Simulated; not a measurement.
# Zr4Pd12, PBE: a self-consistent calculation at fixed positions

Program: an electronic-structure code (development build), plane waves with its own PAW datasets. The cell is disordered. It was generated, and needn't be a real material.

## Input

Lengths are in Å, energies in eV and positions fractional. Keys for the starting density, mixing and convergence are left out.

```yaml
crystal:
  lattice:
    - [6.20348, 0.242644, 1.086765]
    - [1.163237, 6.596053, 0.540219]
    - [0.115281, -0.563411, 6.637047]
  atoms:
    - { symbol: Zr, position: [0.566066, 0.528478, 0.843518] }
    - { symbol: Zr, position: [0.89678, 0.199653, 0.96081] }
    - { symbol: Zr, position: [0.823857, 0.793345, 0.969038] }
    - { symbol: Zr, position: [0.451074, 0.15094, 0.977945] }
    - { symbol: Pd, position: [0.181002, 0.005424, 0.271236] }
    - { symbol: Pd, position: [0.454474, 0.474428, 0.479436] }
    - { symbol: Pd, position: [0.950565, 0.235305, 0.559075] }
    - { symbol: Pd, position: [0.115299, 0.746553, 0.600977] }
    - { symbol: Pd, position: [0.158026, 0.465132, 0.861756] }
    - { symbol: Pd, position: [0.38582, 0.051467, 0.605963] }
    - { symbol: Pd, position: [0.806024, 0.964509, 0.419862] }
    - { symbol: Pd, position: [0.234242, 0.866795, 0.903303] }
    - { symbol: Pd, position: [0.53686, 0.790818, 0.320903] }
    - { symbol: Pd, position: [0.271628, 0.637098, 0.190952] }
    - { symbol: Pd, position: [0.069583, 0.372079, 0.225058] }
    - { symbol: Pd, position: [0.821829, 0.601985, 0.499458] }
kpoints:
  mp_grid: { grid: [3, 3, 3], shift: [0.5, 0.0, 0.5] }
magnetization:
  spin_polarized: false
scf:
  occupations: { method: fermi_dirac }
  lower_state_search: "off"
hamiltonian:
  pseudopotentials: { kind: paw }
  xc: pbe
basis:
  ecutwfc: 420
```

## Result

- Free energy: -100405.3396 eV per cell, -6275.3337 eV per atom (its zero depends on the PAW datasets)
- Energy extrapolated to zero smearing: -100405.0999 eV per cell
- Valence electrons: 264
- k-points at the start of the run: 14
- Spin: not polarised

Electrons near each atom are the smooth valence density's integral over a sphere (radii in Å: Zr 1.40, Pd 1.40). The spheres may overlap, only waves up to 11 Å⁻¹ are summed, and the values aren't ionic charges.

| Atom | Electrons |
|---|---|
| Zr 1 | 10.29 |
| Zr 2 | 10.25 |
| Zr 3 | 10.19 |
| Zr 4 | 10.24 |
| Pd 5 | 17.88 |
| Pd 6 | 17.41 |
| Pd 7 | 17.58 |
| Pd 8 | 17.63 |
| Pd 9 | 17.63 |
| Pd 10 | 17.40 |
| Pd 11 | 17.57 |
| Pd 12 | 17.81 |
| Pd 13 | 17.82 |
| Pd 14 | 17.80 |
| Pd 15 | 17.82 |
| Pd 16 | 17.72 |

Long-wave Fourier components of the smooth valence density, as the integral over the cell of the density times exp(-iG·r), in electrons:

| h k l | d, Å | Re | Im |
|---|---|---|---|
| 0 1 0 | 6.546 | -1.35 | 23.7 |
| 0 0 1 | 6.540 | -29.5 | -10.5 |
| 1 0 0 | 6.033 | 20.0 | -38.5 |
| 1 1 0 | 5.040 | 3.68 | -15.4 |
| 1 0 1 | 4.926 | -0.20 | -23.3 |
| 0 1 -1 | 4.729 | -12.6 | -0.89 |
| 0 1 1 | 4.530 | 6.29 | -11.9 |
| 1 1 1 | 4.260 | -11.5 | 11.0 |
| 1 0 -1 | 4.066 | 1.93 | -24.8 |
| 1 -1 0 | 4.008 | -7.29 | 15.6 |
| 1 1 -1 | 3.769 | 13.2 | 4.14 |
| 1 -1 1 | 3.676 | 17.6 | -5.96 |
| 0 2 0 | 3.273 | 14.3 | 1.16 |
| 0 0 2 | 3.270 | 23.8 | 19.1 |

This state isn't known to be the ground state.
